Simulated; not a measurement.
# As2Cs2H4O8, PBE: a self-consistent calculation at fixed positions

Program: an electronic-structure code (development build), plane waves with its own PAW datasets. The cell is strained, with displaced atoms. It was generated, and needn't be a real material.

## Input

Lengths are in Å, energies in eV and positions fractional. Keys for the starting density, mixing and convergence are left out.

```yaml
crystal:
  lattice:
    - [0.012492, 5.353626, 3.930733]
    - [0.020165, -5.492571, 4.126757]
    - [5.81502, 0.065493, -4.004852]
  atoms:
    - { symbol: As, position: [0.001141, 0.001154, 0.005735] }
    - { symbol: As, position: [0.748486, 0.249307, 0.503657] }
    - { symbol: Cs, position: [0.489928, 0.493399, 0.006659] }
    - { symbol: Cs, position: [0.24177, 0.735737, 0.498684] }
    - { symbol: H, position: [0.007669, 0.643067, 0.920713] }
    - { symbol: H, position: [0.731157, 0.081191, 0.078006] }
    - { symbol: H, position: [0.836596, 0.979437, 0.584949] }
    - { symbol: H, position: [0.400155, 0.249888, 0.418009] }
    - { symbol: O, position: [0.214816, 0.276067, 0.236311] }
    - { symbol: O, position: [0.031313, 0.983813, 0.760248] }
    - { symbol: O, position: [0.72913, 0.282457, 0.254665] }
    - { symbol: O, position: [0.028815, 0.468623, 0.748772] }
    - { symbol: O, position: [0.019149, 0.785205, 0.050769] }
    - { symbol: O, position: [0.72316, 0.971603, 0.948002] }
    - { symbol: O, position: [0.718096, 0.973727, 0.44377] }
    - { symbol: O, position: [0.534571, 0.272867, 0.550538] }
kpoints:
  mp_grid: { grid: [3, 3, 3], shift: [0.5, 0.0, 0.0] }
magnetization:
  spin_polarized: false
scf:
  occupations: { method: fermi_dirac }
  lower_state_search: "off"
hamiltonian:
  pseudopotentials: { kind: paw }
  xc: pbe
basis:
  ecutwfc: 420
```

## Result

- Free energy: -25657.3301 eV per cell, -1603.5831 eV per atom (its zero depends on the PAW datasets)
- Energy extrapolated to zero smearing: -25657.3301 eV per cell
- Valence electrons: 100
- k-points at the start of the run: 14
- Spin: not polarised

Electrons near each atom are the smooth valence density's integral over a sphere (radii in Å: As 1.40, Cs 1.40, H 0.66, O 0.95). The spheres may overlap, only waves up to 11 Å⁻¹ are summed, and the values aren't ionic charges.

| Atom | Electrons |
|---|---|
| As 1 | 16.51 |
| As 2 | 16.38 |
| Cs 3 | 6.70 |
| Cs 4 | 6.70 |
| H 5 | 0.90 |
| H 6 | 1.17 |
| H 7 | 0.95 |
| H 8 | 1.02 |
| O 9 | 5.69 |
| O 10 | 5.69 |
| O 11 | 5.64 |
| O 12 | 5.67 |
| O 13 | 5.96 |
| O 14 | 6.01 |
| O 15 | 5.90 |
| O 16 | 6.06 |

Long-wave Fourier components of the smooth valence density, as its integral over the cell times exp(-iG·r), in electrons:

| h k l | d, Å | Re | Im |
|---|---|---|---|
| 0 0 1 | 5.831 | 0.73 | -0.63 |
| 0 1 0 | 5.747 | 16.4 | -17.2 |
| 0 1 -1 | 5.711 | 16.6 | 16.1 |
| 1 0 0 | 5.596 | 16.8 | 16.4 |
| 1 0 -1 | 5.569 | 16.8 | -16.9 |
| 1 -1 0 | 5.421 | 0.04 | 1.09 |
| 1 1 -1 | 4.027 | -0.28 | -0.10 |
| 1 -1 -1 | 3.973 | 32.8 | 0.97 |
| 1 -1 1 | 3.968 | 32.6 | -0.55 |
| 0 1 1 | 3.357 | 2.19 | 16.7 |
| 0 1 -2 | 3.336 | 18.4 | -0.91 |
| 1 1 0 | 3.326 | 27.5 | 19.5 |
| 1 0 1 | 3.325 | 17.8 | -2.16 |
| 1 0 -2 | 3.308 | 0.80 | 17.5 |

This state isn't known to be the ground state.
